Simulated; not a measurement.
# Cu4Ge4Ce4, r2SCAN: a self-consistent calculation at fixed positions

Program: an electronic-structure code (development build), plane waves with its own PAW datasets. The cell is strained, with displaced atoms. It was generated, and needn't be a real material.

## Input

Lengths are in Å, energies in eV and positions fractional. Keys for the starting density, mixing and convergence are left out.

```yaml
crystal:
  lattice:
    - [6.380589, 3.72752, 0.04762]
    - [-2.186483, 3.830784, 0.091481]
    - [-0.040356, 0.171083, 7.627577]
  atoms:
    - { symbol: Cu, position: [0.180903, 0.529465, 0.276015] }
    - { symbol: Cu, position: [0.664775, 0.97593, 0.223533] }
    - { symbol: Cu, position: [0.326808, 0.97878, 0.773205] }
    - { symbol: Cu, position: [0.839295, 0.491772, 0.77125] }
    - { symbol: Ge, position: [0.157394, 0.470908, 0.753771] }
    - { symbol: Ge, position: [0.676699, 0.979267, 0.751195] }
    - { symbol: Ge, position: [0.351332, 0.971299, 0.238617] }
    - { symbol: Ge, position: [0.833622, 0.510529, 0.243362] }
    - { symbol: Ce, position: [0.995967, 0.983154, 0.016926] }
    - { symbol: Ce, position: [0.504084, 0.505929, 0.030427] }
    - { symbol: Ce, position: [0.013795, 0.990888, 0.477538] }
    - { symbol: Ce, position: [0.508827, 0.464169, 0.512952] }
kpoints:
  mp_grid: { grid: [3, 4, 3], shift: [0.0, 0.5, 0.5] }
magnetization:
  spin_polarized: false
scf:
  occupations: { method: methfessel_paxton, width: 0.0458 }
  lower_state_search: standard
hamiltonian:
  pseudopotentials: { kind: paw }
  xc: r2scan
basis:
  ecutwfc: 500
```

## Result

- Free energy: -70101.3075 eV per cell, -5841.7756 eV per atom (its zero depends on the PAW datasets)
- Energy extrapolated to zero smearing: -70101.3069 eV per cell
- Valence electrons: 180
- k-points at the start of the run: 18
- Spin: not polarised

Electrons near each atom are the smooth valence density's integral over a sphere (radii in Å: Cu 1.40, Ge 1.40, Ce 1.40). The spheres may overlap, only waves up to 11 Å⁻¹ are summed, and the values aren't ionic charges.

| Atom | Electrons |
|---|---|
| Cu 1 | 18.68 |
| Cu 2 | 18.81 |
| Cu 3 | 18.58 |
| Cu 4 | 18.69 |
| Ge 5 | 13.11 |
| Ge 6 | 13.10 |
| Ge 7 | 13.26 |
| Ge 8 | 13.21 |
| Ce 9 | 9.33 |
| Ce 10 | 9.31 |
| Ce 11 | 9.29 |
| Ce 12 | 9.27 |

Long-wave Fourier components of the smooth valence density, as its integral over the cell times exp(-iG·r), in electrons:

| h k l | d, Å | Re | Im |
|---|---|---|---|
| 0 0 1 | 7.622 | 6.92 | -3.40 |
| 1 0 0 | 7.389 | -0.26 | 0.25 |
| 1 0 1 | 5.339 | -2.78 | 9.03 |
| 1 0 -1 | 5.272 | -2.35 | 1.09 |
| 0 1 0 | 4.407 | 0.05 | 9.05 |
| 0 1 1 | 3.888 | 13.2 | 1.44 |
| 0 0 2 | 3.811 | -80.2 | 3.90 |
| 1 1 0 | 3.801 | -26.9 | -1.77 |
| 1 -1 0 | 3.769 | -29.6 | 1.76 |
| 0 1 -1 | 3.747 | -2.08 | 3.00 |
| 2 0 0 | 3.694 | -28.9 | 0.76 |
| 1 1 1 | 3.462 | 16.2 | -9.57 |
| 1 -1 -1 | 3.420 | -17.9 | -1.57 |
| 1 0 2 | 3.405 | 9.63 | 8.81 |

This state isn't known to be the ground state.
